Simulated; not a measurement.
# Ga4Y2, revPBE: a self-consistent calculation at fixed positions

Program: an electronic-structure code (development build), plane waves with its own PAW datasets. The cell is a known structure type with other elements put in, then strained and with its atoms displaced. It was generated, and needn't be a real material.

## Input

Lengths are in Å, energies in eV and positions fractional. Keys for the starting density, mixing and convergence are left out.

```yaml
crystal:
  lattice:
    - [0.020618, 4.13534, -0.019391]
    - [6.641365, -2.034389, -0.005249]
    - [0.009557, 0.020017, -4.277731]
  atoms:
    - { symbol: Ga, position: [0.925915, 0.008088, 0.89729] }
    - { symbol: Ga, position: [0.302036, 0.335783, 0.519551] }
    - { symbol: Ga, position: [0.836299, 0.577571, 0.48709] }
    - { symbol: Ga, position: [0.481189, 0.971157, 0.544504] }
    - { symbol: "Y", position: [0.300713, 0.716504, 0.93435] }
    - { symbol: "Y", position: [0.642149, 0.321422, 0.972689] }
kpoints:
  mp_grid: { grid: [5, 3, 4], shift: [0.5, 0.0, 0.0] }
magnetization:
  spin_polarized: false
scf:
  occupations: { method: fermi_dirac }
  lower_state_search: "off"
hamiltonian:
  pseudopotentials: { kind: paw }
  xc: revpbe
basis:
  ecutwfc: 420
```

## Result

- Free energy: -22854.3077 eV per cell, -3809.0513 eV per atom (its zero depends on the PAW datasets)
- Energy extrapolated to zero smearing: -22854.2610 eV per cell
- Valence electrons: 74
- k-points at the start of the run: 31
- Spin: not polarised

Electrons near each atom are the smooth valence density's integral over a sphere (radii in Å: Ga 1.40, Y 1.40). The spheres may overlap, only waves up to 11 Å⁻¹ are summed, and the values aren't ionic charges.

| Atom | Electrons |
|---|---|
| Ga 1 | 12.19 |
| Ga 2 | 12.32 |
| Ga 3 | 12.29 |
| Ga 4 | 12.27 |
| Y 5 | 9.19 |
| Y 6 | 9.24 |

Long-wave Fourier components of the smooth valence density, as its integral over the cell times exp(-iG·r), in electrons:

| h k l | d, Å | Re | Im |
|---|---|---|---|
| 0 1 0 | 6.651 | 1.02 | -2.37 |
| 0 0 1 | 4.278 | -8.91 | 14.0 |
| 1 0 0 | 3.960 | -5.52 | 1.33 |
| 1 -1 0 | 3.938 | -0.69 | -5.24 |
| 0 1 1 | 3.605 | 8.15 | 9.49 |
| 0 1 -1 | 3.591 | 8.74 | -6.01 |
| 0 2 0 | 3.326 | 10.3 | 5.23 |
| 1 1 0 | 3.039 | -3.68 | 3.88 |
| 1 -2 0 | 3.009 | -2.40 | 26.1 |
| 1 0 1 | 2.921 | 9.38 | 4.89 |
| 1 -1 1 | 2.908 | -3.53 | 8.99 |
| 1 0 -1 | 2.891 | 7.76 | 4.10 |
| 1 -1 -1 | 2.886 | 4.45 | 6.68 |
| 0 2 1 | 2.631 | -9.77 | 1.96 |

This state isn't known to be the ground state.
